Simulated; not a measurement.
# Hg12Ni4, a composed functional: a self-consistent calculation at fixed positions

Program: an electronic-structure code (development build), plane waves with its own PAW datasets. The cell is a known structure type with other elements put in, at an estimated volume. It was generated, and needn't be a real material.

## Input

Lengths are in Å, energies in eV and positions fractional. Keys for the starting density, mixing and convergence are left out.

```yaml
crystal:
  lattice:
    - [-4.517737, 4.517737, 4.517737]
    - [4.517737, -4.517737, 4.517737]
    - [4.517737, 4.517737, -4.517737]
  atoms:
    - { symbol: Hg, position: [0.4892, 0.1572, 0.332] }
    - { symbol: Hg, position: [0.8252, 0.1572, 0.668] }
    - { symbol: Hg, position: [0.5108, 0.8428, 0.668] }
    - { symbol: Hg, position: [0.1748, 0.8428, 0.332] }
    - { symbol: Hg, position: [0.332, 0.4892, 0.1572] }
    - { symbol: Hg, position: [0.668, 0.8252, 0.1572] }
    - { symbol: Hg, position: [0.668, 0.5108, 0.8428] }
    - { symbol: Hg, position: [0.332, 0.1748, 0.8428] }
    - { symbol: Hg, position: [0.1572, 0.332, 0.4892] }
    - { symbol: Hg, position: [0.1572, 0.668, 0.8252] }
    - { symbol: Hg, position: [0.8428, 0.668, 0.5108] }
    - { symbol: Hg, position: [0.8428, 0.332, 0.1748] }
    - { symbol: Ni, position: [0.5, 0.5, 0.5] }
    - { symbol: Ni, position: [0.0, 0.0, 0.5] }
    - { symbol: Ni, position: [0.5, 0.0, 0.0] }
    - { symbol: Ni, position: [0.0, 0.5, 0.0] }
kpoints:
  mp_grid: { grid: [3, 3, 3], shift: [0.0, 0.0, 0.0] }
magnetization:
  spin_polarized: false
scf:
  occupations: { method: gaussian, width: 0.0103 }
  lower_state_search: "off"
hamiltonian:
  pseudopotentials: { kind: paw }
  xc: { exchange: { rpw86: 0.49, pbe: 0.51 }, correlation: pbe }
basis:
  ecutwfc: 420
```

## Result

- Free energy: -189647.0028 eV per cell, -11852.9377 eV per atom (its zero depends on the PAW datasets)
- Energy extrapolated to zero smearing: -189647.0016 eV per cell
- Valence electrons: 312
- k-points at the start of the run: 4
- Spin: not polarised

Electrons near each atom are the smooth valence density's integral over a sphere (radii in Å: Hg 1.40, Ni 1.38). The spheres may overlap, only waves up to 11 Å⁻¹ are summed, and the values aren't ionic charges.

| Atom | Electrons |
|---|---|
| Hg 1 | 18.62 |
| Hg 2 | 18.62 |
| Hg 3 | 18.62 |
| Hg 4 | 18.62 |
| Hg 5 | 18.62 |
| Hg 6 | 18.62 |
| Hg 7 | 18.62 |
| Hg 8 | 18.62 |
| Hg 9 | 18.62 |
| Hg 10 | 18.62 |
| Hg 11 | 18.62 |
| Hg 12 | 18.62 |
| Ni 13 | 17.81 |
| Ni 14 | 17.81 |
| Ni 15 | 17.81 |
| Ni 16 | 17.81 |

Long-wave Fourier components of the smooth valence density, as its integral over the cell times exp(-iG·r), in electrons:

| h k l | d, Å | Re | Im |
|---|---|---|---|
| 0 0 1 | 6.389 | -15.2 | 0.00 |
| 0 1 0 | 6.389 | -15.2 | 0.00 |
| 0 1 -1 | 6.389 | -15.2 | 0.00 |
| 1 0 0 | 6.389 | -15.2 | 0.00 |
| 1 0 -1 | 6.389 | -15.2 | 0.00 |
| 1 -1 0 | 6.389 | -15.2 | 0.00 |
| 1 1 -1 | 4.518 | -57.2 | 0.00 |
| 1 -1 1 | 4.518 | -57.2 | 0.00 |
| 1 -1 -1 | 4.518 | -57.2 | 0.00 |
| 0 1 1 | 3.689 | -20.8 | 0.00 |
| 0 1 -2 | 3.689 | -20.8 | 0.00 |
| 1 0 1 | 3.689 | -20.8 | 0.00 |
| 1 0 -2 | 3.689 | -20.8 | 0.00 |
| 1 -2 0 | 3.689 | -20.8 | 0.00 |

This state isn't known to be the ground state.
